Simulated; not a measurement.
# Na3SO4F, PBEsol: a self-consistent calculation at fixed positions

Program: an electronic-structure code (development build), plane waves with its own PAW datasets. The cell is strained, with displaced atoms. It was generated, and needn't be a real material.

## Input

Lengths are in Å, energies in eV and positions fractional. Keys for the starting density, mixing and convergence are left out.

```yaml
crystal:
  lattice:
    - [4.890302, 0.024569, -0.025507]
    - [-0.129055, 4.87173, 0.006306]
    - [-0.179889, -0.153287, 4.815018]
  atoms:
    - { symbol: Na, position: [0.482124, 0.464768, 0.010923] }
    - { symbol: Na, position: [0.008612, 0.483918, 0.497495] }
    - { symbol: Na, position: [0.514175, 0.021145, 0.510338] }
    - { symbol: S, position: [0.490664, 0.48473, 0.507972] }
    - { symbol: O, position: [0.329944, 0.305663, 0.328796] }
    - { symbol: O, position: [0.672535, 0.633668, 0.305447] }
    - { symbol: O, position: [0.351597, 0.664206, 0.667998] }
    - { symbol: O, position: [0.70108, 0.3145, 0.679536] }
    - { symbol: F, position: [0.016062, 0.976957, 0.971828] }
kpoints:
  mp_grid: { grid: [4, 4, 4], shift: [0.0, 0.0, 0.0] }
magnetization:
  spin_polarized: false
scf:
  occupations: { method: fermi_dirac, width: 0.1487 }
  lower_state_search: "off"
hamiltonian:
  pseudopotentials: { kind: paw }
  xc: pbesol
basis:
  ecutwfc: 420
```

## Result

- Free energy: -8353.1709 eV per cell, -928.1301 eV per atom (its zero depends on the PAW datasets)
- Energy extrapolated to zero smearing: -8353.1709 eV per cell
- Valence electrons: 64
- k-points at the start of the run: 36
- Spin: not polarised

Electrons near each atom are the smooth valence density's integral over a sphere (radii in Å: Na 1.40, S 1.32, O 0.95, F 0.96). The spheres may overlap, only waves up to 11 Å⁻¹ are summed, and the values aren't ionic charges.

| Atom | Electrons |
|---|---|
| Na 1 | 9.66 |
| Na 2 | 9.35 |
| Na 3 | 9.57 |
| S 4 | 10.89 |
| O 5 | 6.15 |
| O 6 | 5.97 |
| O 7 | 6.17 |
| O 8 | 5.94 |
| F 9 | 6.61 |

Long-wave Fourier components of the smooth valence density, as its integral over the cell times exp(-iG·r), in electrons:

| h k l | d, Å | Re | Im |
|---|---|---|---|
| 1 0 0 | 4.885 | -15.1 | -0.49 |
| 0 1 0 | 4.870 | -15.4 | -4.32 |
| 0 0 1 | 4.814 | -14.5 | 0.92 |
| 1 0 -1 | 3.506 | 6.30 | -2.19 |
| 1 -1 0 | 3.489 | 5.82 | -2.26 |
| 0 1 -1 | 3.477 | 6.28 | -0.52 |
| 1 1 0 | 3.410 | 6.33 | 2.32 |
| 0 1 1 | 3.373 | 5.37 | 4.58 |
| 1 0 1 | 3.357 | 5.04 | 0.21 |
| 1 1 -1 | 2.853 | 20.5 | -10.9 |
| 1 -1 -1 | 2.837 | 23.4 | 9.24 |
| 1 -1 1 | 2.813 | 18.9 | -14.6 |
| 1 1 1 | 2.717 | 19.6 | 12.7 |
| 2 0 0 | 2.442 | 15.7 | 0.37 |

This state isn't known to be the ground state.
